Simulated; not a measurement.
# Bi2K2Pt12, a composed functional: a self-consistent calculation at fixed positions

Program: an electronic-structure code (development build), plane waves with its own PAW datasets. The cell is a known structure type with other elements put in, at an estimated volume. It was generated, and needn't be a real material.

## Input

Lengths are in Å, energies in eV and positions fractional. Keys for the starting density, mixing and convergence are left out.

```yaml
crystal:
  lattice:
    - [5.655968, 0.0, 0.0]
    - [0.0, 5.655968, 0.0]
    - [0.0, 0.0, 10.85282]
  atoms:
    - { symbol: Bi, position: [0.0, 0.0, 0.25] }
    - { symbol: Bi, position: [0.0, 0.0, 0.75] }
    - { symbol: K, position: [0.5, 0.5, 0.0] }
    - { symbol: K, position: [0.5, 0.5, 0.5] }
    - { symbol: Pt, position: [0.29, 0.71, 0.25] }
    - { symbol: Pt, position: [0.71, 0.71, 0.75] }
    - { symbol: Pt, position: [0.71, 0.29, 0.25] }
    - { symbol: Pt, position: [0.29, 0.29, 0.75] }
    - { symbol: Pt, position: [0.28, 0.13, 0.11] }
    - { symbol: Pt, position: [0.13, 0.72, 0.89] }
    - { symbol: Pt, position: [0.72, 0.87, 0.11] }
    - { symbol: Pt, position: [0.87, 0.28, 0.89] }
    - { symbol: Pt, position: [0.72, 0.13, 0.61] }
    - { symbol: Pt, position: [0.87, 0.72, 0.39] }
    - { symbol: Pt, position: [0.28, 0.87, 0.61] }
    - { symbol: Pt, position: [0.13, 0.28, 0.39] }
kpoints:
  mp_grid: { grid: [3, 3, 2], shift: [0.5, 0.5, 0.0] }
magnetization:
  spin_polarized: false
scf:
  occupations: { method: cold, width: 0.1199 }
  lower_state_search: "off"
hamiltonian:
  pseudopotentials: { kind: paw }
  xc: { exchange: rpbe, correlation: pbe }
basis:
  ecutwfc: 420
```

## Result

- Free energy: -178325.9407 eV per cell, -11145.3713 eV per atom (its zero depends on the PAW datasets)
- Energy extrapolated to zero smearing: -178325.9489 eV per cell
- Valence electrons: 264
- k-points at the start of the run: 6
- Spin: not polarised

Electrons near each atom are the smooth valence density's integral over a sphere (radii in Å: Bi 1.40, K 1.40, Pt 1.40). The spheres may overlap, only waves up to 11 Å⁻¹ are summed, and the values aren't ionic charges.

| Atom | Electrons |
|---|---|
| Bi 1 | 14.38 |
| Bi 2 | 14.38 |
| K 3 | 8.15 |
| K 4 | 8.15 |
| Pt 5 | 17.02 |
| Pt 6 | 17.02 |
| Pt 7 | 17.02 |
| Pt 8 | 17.02 |
| Pt 9 | 17.03 |
| Pt 10 | 17.03 |
| Pt 11 | 17.03 |
| Pt 12 | 17.03 |
| Pt 13 | 17.03 |
| Pt 14 | 17.03 |
| Pt 15 | 17.03 |
| Pt 16 | 17.03 |

Long-wave Fourier components of the smooth valence density, as its integral over the cell times exp(-iG·r), in electrons:

| h k l | d, Å | Re | Im |
|---|---|---|---|
| 0 1 0 | 5.656 | 25.1 | 0.00 |
| 1 0 0 | 5.656 | 25.1 | 0.00 |
| 0 0 2 | 5.426 | -47.9 | 0.00 |
| 1 1 0 | 3.999 | 22.0 | 0.00 |
| 1 -1 0 | 3.999 | 22.0 | 0.00 |
| 0 1 2 | 3.916 | -14.1 | -45.3 |
| 0 1 -2 | 3.916 | -14.1 | 45.3 |
| 1 0 2 | 3.916 | -14.1 | 45.3 |
| 1 0 -2 | 3.916 | -14.1 | -45.3 |
| 1 1 1 | 3.753 | 0.00 | -1.38 |
| 1 1 -1 | 3.753 | 0.00 | 1.38 |
| 1 -1 1 | 3.753 | 0.00 | 1.38 |
| 1 -1 -1 | 3.753 | 0.00 | -1.38 |
| 1 1 2 | 3.219 | -11.1 | 0.00 |

This state isn't known to be the ground state.
